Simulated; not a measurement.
# CuLaO2Rh3Lu3, PBE +U: a self-consistent calculation at fixed positions

Program: an electronic-structure code (development build), plane waves with its own PAW datasets. The cell is a stack of two films. It was generated, and needn't be a real material.

## Input

Lengths are in Å, energies in eV and positions fractional. Keys for the starting density, mixing and convergence are left out.

```yaml
crystal:
  lattice:
    - [3.628134, 0.006736, 0.000897]
    - [-0.010182, -5.478545, 0.004066]
    - [0.002611, -0.007831, 10.536079]
  atoms:
    - { symbol: Cu, position: [0.692699, 0.026817, 0.182546] }
    - { symbol: La, position: [0.194334, 0.530313, 0.172882] }
    - { symbol: O, position: [0.692685, 0.303486, 0.253064] }
    - { symbol: O, position: [0.696829, 0.745062, 0.106337] }
    - { symbol: Rh, position: [0.174535, 0.956953, 0.503975] }
    - { symbol: Rh, position: [0.200374, 0.453588, 0.686785] }
    - { symbol: Rh, position: [0.180704, 0.945399, 0.872513] }
    - { symbol: Lu, position: [0.685287, 0.440818, 0.50102] }
    - { symbol: Lu, position: [0.707476, 0.952728, 0.684363] }
    - { symbol: Lu, position: [0.704641, 0.441608, 0.869347] }
kpoints:
  mp_grid: { grid: [5, 4, 2], shift: [0.5, 0.5, 0.0] }
magnetization:
  spin_polarized: true
scf:
  occupations: { method: fermi_dirac }
hamiltonian:
  pseudopotentials: { kind: paw }
  xc: pbe
  hubbard:
    projectors: all-electron-ortho-atomic
    sites:
      - { species: Cu, l: d, u_eff: 4.61 }
      - { species: Rh, l: d, u_eff: 0.9 }
basis:
  ecutwfc: 420
```

## Result

- Free energy: -77417.4342 eV per cell, -7741.7434 eV per atom (its zero depends on the PAW datasets)
- Energy extrapolated to zero smearing: -77417.3494 eV per cell
- Valence electrons: 168
- k-points at the start of the run: 20
- Spin: collinear, with every site's spin moment under 0.01 μB

Electrons near each atom are the smooth valence density's integral over a sphere (radii in Å: Cu 1.40, La 1.40, O 0.95, Rh 1.40, Lu 1.40). The spheres may overlap, only waves up to 11 Å⁻¹ are summed, and the values aren't ionic charges.

| Atom | Electrons |
|---|---|
| Cu 1 | 19.72 |
| La 2 | 8.42 |
| O 3 | 5.77 |
| O 4 | 5.75 |
| Rh 5 | 16.15 |
| Rh 6 | 16.38 |
| Rh 7 | 16.09 |
| Lu 8 | 22.87 |
| Lu 9 | 23.14 |
| Lu 10 | 22.90 |

Long-wave Fourier components of the smooth valence density, as its integral over the cell times exp(-iG·r), in electrons:

| h k l | d, Å | Re | Im |
|---|---|---|---|
| 0 0 1 | 10.536 | -11.8 | 31.8 |
| 0 1 0 | 5.479 | 1.83 | -5.78 |
| 0 0 2 | 5.268 | -10.8 | -15.6 |
| 0 1 1 | 4.864 | -0.52 | -0.73 |
| 0 1 -1 | 4.858 | 5.51 | 10.7 |
| 0 1 2 | 3.800 | -6.17 | -15.8 |
| 0 1 -2 | 3.795 | -22.7 | 21.0 |
| 1 0 0 | 3.628 | -10.2 | 38.8 |
| 0 0 3 | 3.512 | -47.1 | 16.2 |
| 1 0 1 | 3.431 | 5.25 | 7.69 |
| 1 0 -1 | 3.430 | -5.87 | -2.27 |
| 1 -1 0 | 3.030 | -5.94 | -13.1 |
| 1 1 0 | 3.020 | 18.9 | -1.20 |
| 1 0 2 | 2.989 | 11.9 | -4.24 |

This state isn't known to be the ground state.
